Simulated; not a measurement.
# CoV2O6, RPBE: a self-consistent calculation at fixed positions

Program: an electronic-structure code (development build), plane waves with its own PAW datasets. The cell is disordered. It was generated, and needn't be a real material.

## Input

Lengths are in Å, energies in eV and positions fractional. Keys for the starting density, mixing and convergence are left out.

```yaml
crystal:
  lattice:
    - [5.082362, -0.365495, 0.206955]
    - [-0.338209, 4.983973, 0.384487]
    - [0.190125, -0.386398, 4.430045]
  atoms:
    - { symbol: Co, position: [0.557375, 0.453355, 0.184599] }
    - { symbol: V, position: [0.281432, 0.923515, 0.243498] }
    - { symbol: V, position: [0.003415, 0.366583, 0.714531] }
    - { symbol: O, position: [0.408059, 0.671932, 0.79861] }
    - { symbol: O, position: [0.045276, 0.881017, 0.739209] }
    - { symbol: O, position: [0.661935, 0.808696, 0.499411] }
    - { symbol: O, position: [0.828626, 0.832865, 0.085797] }
    - { symbol: O, position: [0.883964, 0.180098, 0.225104] }
    - { symbol: O, position: [0.520773, 0.347677, 0.685458] }
kpoints:
  mp_grid: { grid: [4, 4, 4], shift: [0.0, 0.0, 0.0] }
magnetization:
  spin_polarized: false
scf:
  occupations: { method: fermi_dirac }
  lower_state_search: "off"
hamiltonian:
  pseudopotentials: { kind: paw }
  xc: rpbe
basis:
  ecutwfc: 420
```

## Result

- Free energy: -14360.1728 eV per cell, -1595.5748 eV per atom (its zero depends on the PAW datasets)
- Energy extrapolated to zero smearing: -14359.9291 eV per cell
- Valence electrons: 79
- k-points at the start of the run: 36
- Spin: not polarised

Electrons near each atom are the smooth valence density's integral over a sphere (radii in Å: Co 1.39, V 1.40, O 0.95). The spheres may overlap, only waves up to 11 Å⁻¹ are summed, and the values aren't ionic charges.

| Atom | Electrons |
|---|---|
| Co 1 | 16.15 |
| V 2 | 11.42 |
| V 3 | 11.35 |
| O 4 | 5.36 |
| O 5 | 5.40 |
| O 6 | 5.33 |
| O 7 | 5.35 |
| O 8 | 5.39 |
| O 9 | 5.39 |

Long-wave Fourier components of the smooth valence density, as its integral over the cell times exp(-iG·r), in electrons:

| h k l | d, Å | Re | Im |
|---|---|---|---|
| 1 0 0 | 5.033 | -6.42 | 3.74 |
| 0 1 0 | 4.964 | -6.76 | 1.37 |
| 0 0 1 | 4.433 | 3.13 | -6.47 |
| 1 -1 0 | 3.800 | 9.68 | -3.57 |
| 1 0 1 | 3.483 | 2.36 | 14.5 |
| 1 1 0 | 3.318 | 18.1 | -11.1 |
| 0 1 -1 | 3.308 | -3.96 | 7.07 |
| 0 1 1 | 3.305 | -1.46 | -4.99 |
| 1 0 -1 | 3.190 | -5.73 | -12.6 |
| 1 -1 1 | 2.986 | -7.25 | -10.7 |
| 1 -1 -1 | 2.794 | 16.0 | 2.18 |
| 1 1 1 | 2.733 | 3.20 | -9.11 |
| 1 1 -1 | 2.586 | 13.1 | 12.8 |
| 2 0 0 | 2.517 | 14.0 | -1.07 |

This state isn't known to be the ground state.
